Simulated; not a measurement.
# Nb2Cr2Se12, a composed functional: a self-consistent calculation at fixed positions

Program: an electronic-structure code (development build), plane waves with its own PAW datasets. The cell is a slab in vacuum. It was generated, and needn't be a real material.

## Input

Lengths are in Å, energies in eV and positions fractional. Keys for the starting density, mixing and convergence are left out.

```yaml
crystal:
  lattice:
    - [7.062389, 0.0, 0.0]
    - [3.293785, -6.188782, 0.0]
    - [0.0, 0.0, 26.91471249]
  atoms:
    - { symbol: Nb, position: [0.852663, 0.884142, 0.36397734] }
    - { symbol: Nb, position: [0.46284, 0.595439, 0.58060629] }
    - { symbol: Cr, position: [0.195883, 0.221818, 0.46781156] }
    - { symbol: Cr, position: [0.781185, 0.940357, 0.6841876] }
    - { symbol: Se, position: [0.010431, 0.061164, 0.41586458] }
    - { symbol: Se, position: [0.603887, 0.776462, 0.62555553] }
    - { symbol: Se, position: [0.005106, 0.597444, 0.41229977] }
    - { symbol: Se, position: [0.612168, 0.299166, 0.63017699] }
    - { symbol: Se, position: [0.714318, 0.717886, 0.3158124] }
    - { symbol: Se, position: [0.324181, 0.438417, 0.5214909] }
    - { symbol: Se, position: [0.714911, 0.20031, 0.3161266] }
    - { symbol: Se, position: [0.303039, 0.912576, 0.52717598] }
    - { symbol: Se, position: [0.563423, 0.03989, 0.41546039] }
    - { symbol: Se, position: [0.167898, 0.746056, 0.6230396] }
    - { symbol: Se, position: [0.168066, 0.742188, 0.32071315] }
    - { symbol: Se, position: [0.78755, 0.44934, 0.53384013] }
kpoints:
  mp_grid: { grid: [3, 3, 1], shift: [0.5, 0.0, 0.0] }
magnetization:
  spin_polarized: false
scf:
  occupations: { method: fermi_dirac }
  lower_state_search: "off"
hamiltonian:
  pseudopotentials: { kind: paw }
  xc: { exchange: { rpbe: 0.31, rpw86: 0.69 }, correlation: pbe }
efield:
  axis: 3
  dipole_correction: true
basis:
  ecutwfc: 420
```

## Result

- Free energy: -81872.2358 eV per cell, -5117.0147 eV per atom (its zero depends on the PAW datasets)
- Energy extrapolated to zero smearing: -81871.8866 eV per cell
- Valence electrons: 246
- k-points at the start of the run: 5
- Spin: not polarised

Electrons near each atom are the smooth valence density's integral over a sphere (radii in Å: Nb 1.40, Cr 1.40, Se 1.40). The spheres may overlap, only waves up to 11 Å⁻¹ are summed, and the values aren't ionic charges.

| Atom | Electrons |
|---|---|
| Nb 1 | 12.38 |
| Nb 2 | 12.26 |
| Cr 3 | 13.02 |
| Cr 4 | 12.74 |
| Se 5 | 14.92 |
| Se 6 | 15.07 |
| Se 7 | 15.12 |
| Se 8 | 15.08 |
| Se 9 | 14.99 |
| Se 10 | 14.97 |
| Se 11 | 14.88 |
| Se 12 | 14.95 |
| Se 13 | 15.03 |
| Se 14 | 15.20 |
| Se 15 | 14.96 |
| Se 16 | 14.90 |

Long-wave Fourier components of the smooth valence density, as its integral over the cell times exp(-iG·r), in electrons:

| h k l | d, Å | Re | Im |
|---|---|---|---|
| 0 0 1 | 26.915 | -180 | -19.3 |
| 0 0 2 | 13.457 | 42.9 | 10.6 |
| 0 0 3 | 8.972 | 50.0 | 15.5 |
| 0 0 4 | 6.729 | -47.8 | -24.4 |
| 1 0 0 | 6.234 | -4.53 | 19.4 |
| 0 1 0 | 6.189 | 12.1 | 32.1 |
| 1 0 1 | 6.074 | 12.1 | -27.0 |
| 1 0 -1 | 6.074 | -3.14 | 31.8 |
| 1 1 0 | 6.032 | 17.0 | 24.0 |
| 0 1 1 | 6.031 | -2.72 | -27.1 |
| 0 1 -1 | 6.031 | -1.42 | -0.92 |
| 1 1 1 | 5.886 | 2.99 | 5.79 |
| 1 1 -1 | 5.886 | -19.5 | -17.3 |
| 1 0 2 | 5.657 | -12.0 | 2.99 |

This state isn't known to be the ground state.
